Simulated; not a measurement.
# Te4Pd2F2, r2SCAN: a self-consistent calculation at fixed positions

Program: an electronic-structure code (development build), plane waves with its own PAW datasets. The cell is a known structure type with other elements put in, at an estimated volume. It was generated, and needn't be a real material.

## Input

Lengths are in Å, energies in eV and positions fractional. Keys for the starting density, mixing and convergence are left out.

```yaml
crystal:
  lattice:
    - [3.79516, 0.0, 0.0]
    - [1.89758, -5.601638, 0.0]
    - [0.0, 0.0, -8.282324]
  atoms:
    - { symbol: Te, position: [0.61077, 0.77846, 0.94839] }
    - { symbol: Te, position: [0.38923, 0.22154, 0.44839] }
    - { symbol: Te, position: [0.38923, 0.22154, 0.05161] }
    - { symbol: Te, position: [0.61077, 0.77846, 0.55161] }
    - { symbol: Pd, position: [0.08659, 0.82682, 0.75] }
    - { symbol: Pd, position: [0.91341, 0.17318, 0.25] }
    - { symbol: F, position: [0.8391, 0.3218, 0.75] }
    - { symbol: F, position: [0.1609, 0.6782, 0.25] }
kpoints:
  mp_grid: { grid: [5, 3, 2], shift: [0.5, 0.5, 0.5] }
magnetization:
  spin_polarized: false
scf:
  occupations: { method: fermi_dirac, width: 0.0227 }
  lower_state_search: "off"
hamiltonian:
  pseudopotentials: { kind: paw }
  xc: r2scan
basis:
  ecutwfc: 500
```

## Result

- Free energy: -43568.5564 eV per cell, -5446.0696 eV per atom (its zero depends on the PAW datasets)
- Energy extrapolated to zero smearing: -43568.5506 eV per cell
- Valence electrons: 114
- k-points at the start of the run: 8
- Spin: not polarised

Electrons near each atom are the smooth valence density's integral over a sphere (radii in Å: Te 1.40, Pd 1.40, F 0.96). The spheres may overlap, only waves up to 11 Å⁻¹ are summed, and the values aren't ionic charges.

| Atom | Electrons |
|---|---|
| Te 1 | 14.16 |
| Te 2 | 14.16 |
| Te 3 | 14.16 |
| Te 4 | 14.16 |
| Pd 5 | 17.56 |
| Pd 6 | 17.56 |
| F 7 | 6.63 |
| F 8 | 6.63 |

Long-wave Fourier components of the smooth valence density, as its integral over the cell times exp(-iG·r), in electrons:

| h k l | d, Å | Re | Im |
|---|---|---|---|
| 0 1 0 | 5.602 | 18.2 | 0.00 |
| 0 1 1 | 4.640 | -30.0 | 0.00 |
| 0 1 -1 | 4.640 | 30.0 | 0.00 |
| 0 0 2 | 4.141 | -3.85 | 0.00 |
| 1 0 0 | 3.595 | -3.88 | 0.00 |
| 1 1 0 | 3.595 | -3.88 | 0.00 |
| 0 1 2 | 3.330 | -0.70 | 0.00 |
| 0 1 -2 | 3.330 | -0.70 | 0.00 |
| 1 0 1 | 3.297 | -5.06 | 0.00 |
| 1 0 -1 | 3.297 | 5.06 | 0.00 |
| 1 1 1 | 3.297 | 5.06 | 0.00 |
| 1 1 -1 | 3.297 | -5.06 | 0.00 |
| 0 2 0 | 2.801 | -52.1 | 0.00 |
| 1 0 2 | 2.715 | -44.7 | 0.00 |

This state isn't known to be the ground state.
